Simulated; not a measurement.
# TiB2Ni3, a composed functional: a self-consistent calculation at fixed positions

Program: an electronic-structure code (development build), plane waves with its own PAW datasets. The cell is a slab in vacuum. It was generated, and needn't be a real material.

## Input

Lengths are in Å, energies in eV and positions fractional. Keys for the starting density, mixing and convergence are left out.

```yaml
crystal:
  lattice:
    - [4.868433, 0.0, 0.0]
    - [-2.412525, -4.300922, 0.0]
    - [0.0, 0.0, 18.38361635]
  atoms:
    - { symbol: Ti, position: [0.996055, 0.992076, 0.53763178], spin: 1.0 }
    - { symbol: B, position: [0.670608, 0.322153, 0.53679391] }
    - { symbol: B, position: [0.331191, 0.651416, 0.53670352] }
    - { symbol: Ni, position: [0.992825, 0.494198, 0.46573847], spin: -2.0 }
    - { symbol: Ni, position: [0.50087, 0.493877, 0.46330205], spin: 2.0 }
    - { symbol: Ni, position: [0.495583, 0.993109, 0.46236822], spin: -2.0 }
kpoints:
  mp_grid: { grid: [4, 4, 1], shift: [0.5, 0.0, 0.0] }
magnetization:
  spin_polarized: true
scf:
  occupations: { method: gaussian, width: 0.1366 }
hamiltonian:
  pseudopotentials: { kind: paw }
  xc: { exchange: pbe, correlation: pbe }
efield:
  axis: 3
  dipole_correction: true
  amplitude: 0.1
basis:
  ecutwfc: 420
```

## Result

- Free energy: -20325.6218 eV per cell, -3387.6036 eV per atom (its zero depends on the PAW datasets)
- Energy extrapolated to zero smearing: -20325.5938 eV per cell
- Valence electrons: 72
- k-points at the start of the run: 8
- Spin: collinear
- Total spin moment of the cell: about -1.2 μB

Electrons near each atom are the smooth valence density's integral over a sphere (radii in Å: Ti 1.40, B 1.15, Ni 1.38). The spheres may overlap, only waves up to 11 Å⁻¹ are summed, and the values aren't ionic charges. The spin moments are the program's own, from other spheres that don't overlap.

| Atom | Electrons | Spin moment, μB |
|---|---|---|
| Ti 1 | 10.47 | -0.87 |
| B 2 | 2.79 | 0.02 |
| B 3 | 2.74 | 0.02 |
| Ni 4 | 18.10 | -0.05 |
| Ni 5 | 18.02 | -0.06 |
| Ni 6 | 17.94 | -0.06 |

Long-wave Fourier components of the smooth valence density, as its integral over the cell times exp(-iG·r), in electrons:

| h k l | d, Å | Re | Im |
|---|---|---|---|
| 0 0 1 | 18.384 | -69.3 | -8.01 |
| 0 0 2 | 9.192 | 61.8 | 15.4 |
| 0 0 3 | 6.128 | -50.6 | -21.7 |
| 0 0 4 | 4.596 | 37.4 | 26.4 |
| 0 1 0 | 4.301 | -8.61 | -0.23 |
| 1 0 0 | 4.246 | -8.50 | 0.60 |
| 1 -1 0 | 4.228 | -8.58 | -0.60 |
| 0 1 1 | 4.188 | 8.25 | 4.90 |
| 0 1 -1 | 4.188 | 8.56 | -4.46 |
| 1 0 1 | 4.137 | 8.16 | 4.73 |
| 1 0 -1 | 4.137 | 8.13 | -5.89 |
| 1 -1 1 | 4.120 | 8.20 | 5.42 |
| 1 -1 -1 | 4.120 | 8.45 | -4.25 |
| 0 1 2 | 3.896 | -7.49 | -9.18 |

This state isn't known to be the ground state.
